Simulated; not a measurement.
# Cd2In4S8, revPBE: a self-consistent calculation at fixed positions

Program: an electronic-structure code (development build), plane waves with its own PAW datasets. The cell matches entry 9012323 of the Crystallography Open Database, at 1.022 times its volume per atom.

## Input

Lengths are in Å, energies in eV and positions fractional. Keys for the starting density, mixing and convergence are left out.

```yaml
crystal:
  lattice:
    - [0.0, 5.43738289, 5.43738289]
    - [5.43738289, 0.0, 5.43738289]
    - [5.43738289, 5.43738289, 0.0]
  atoms:
    - { symbol: Cd, position: [0.0, 0.0, 0.0] }
    - { symbol: Cd, position: [0.25, 0.25, 0.25] }
    - { symbol: In, position: [0.625, 0.625, 0.625] }
    - { symbol: In, position: [0.125, 0.625, 0.625] }
    - { symbol: In, position: [0.625, 0.625, 0.125] }
    - { symbol: In, position: [0.625, 0.125, 0.625] }
    - { symbol: S, position: [0.386, 0.386, 0.386] }
    - { symbol: S, position: [0.408, 0.864, 0.864] }
    - { symbol: S, position: [0.386, 0.386, 0.842] }
    - { symbol: S, position: [0.864, 0.408, 0.864] }
    - { symbol: S, position: [0.842, 0.386, 0.386] }
    - { symbol: S, position: [0.864, 0.864, 0.864] }
    - { symbol: S, position: [0.386, 0.842, 0.386] }
    - { symbol: S, position: [0.864, 0.864, 0.408] }
kpoints:
  mp_grid: { grid: [3, 3, 3], shift: [0.0, 0.0, 0.0] }
magnetization:
  spin_polarized: true
scf:
  occupations: { method: fermi_dirac }
hamiltonian:
  pseudopotentials: { kind: paw }
  xc: revpbe
basis:
  ecutwfc: 420
```

## Result

- Free energy: -46180.5997 eV per cell, -3298.6143 eV per atom (its zero depends on the PAW datasets)
- Energy extrapolated to zero smearing: -46180.5995 eV per cell
- Valence electrons: 140
- k-points at the start of the run: 4
- Spin: collinear, with every site's spin moment under 0.01 μB

Electrons near each atom are the smooth valence density's integral over a sphere (radii in Å: Cd 1.40, In 1.40, S 1.32). The spheres may overlap, only waves up to 11 Å⁻¹ are summed, and the values aren't ionic charges.

| Atom | Electrons |
|---|---|
| Cd 1 | 18.69 |
| Cd 2 | 18.69 |
| In 3 | 11.44 |
| In 4 | 11.44 |
| In 5 | 11.44 |
| In 6 | 11.44 |
| S 7 | 5.39 |
| S 8 | 5.39 |
| S 9 | 5.39 |
| S 10 | 5.39 |
| S 11 | 5.39 |
| S 12 | 5.39 |
| S 13 | 5.39 |
| S 14 | 5.39 |

Long-wave Fourier components of the smooth valence density, as its integral over the cell times exp(-iG·r), in electrons:

| h k l | d, Å | Re | Im |
|---|---|---|---|
| 0 0 1 | 6.279 | -0.74 | 0.74 |
| 0 1 0 | 6.279 | -0.74 | 0.74 |
| 1 0 0 | 6.279 | -0.74 | 0.74 |
| 1 1 1 | 6.279 | -0.74 | -0.74 |
| 0 1 -1 | 3.845 | 31.3 | 0.00 |
| 1 0 -1 | 3.845 | 31.3 | 0.00 |
| 1 1 2 | 3.845 | 31.3 | 0.00 |
| 1 -1 0 | 3.845 | 31.3 | 0.00 |
| 1 2 1 | 3.845 | 31.3 | 0.00 |
| 2 1 1 | 3.845 | 31.3 | 0.00 |
| 1 1 -1 | 3.279 | 25.0 | -25.0 |
| 1 2 0 | 3.279 | 25.0 | 25.0 |
| 2 1 0 | 3.279 | 25.0 | 25.0 |
| 2 2 1 | 3.279 | 25.0 | -25.0 |

This state isn't known to be the ground state.
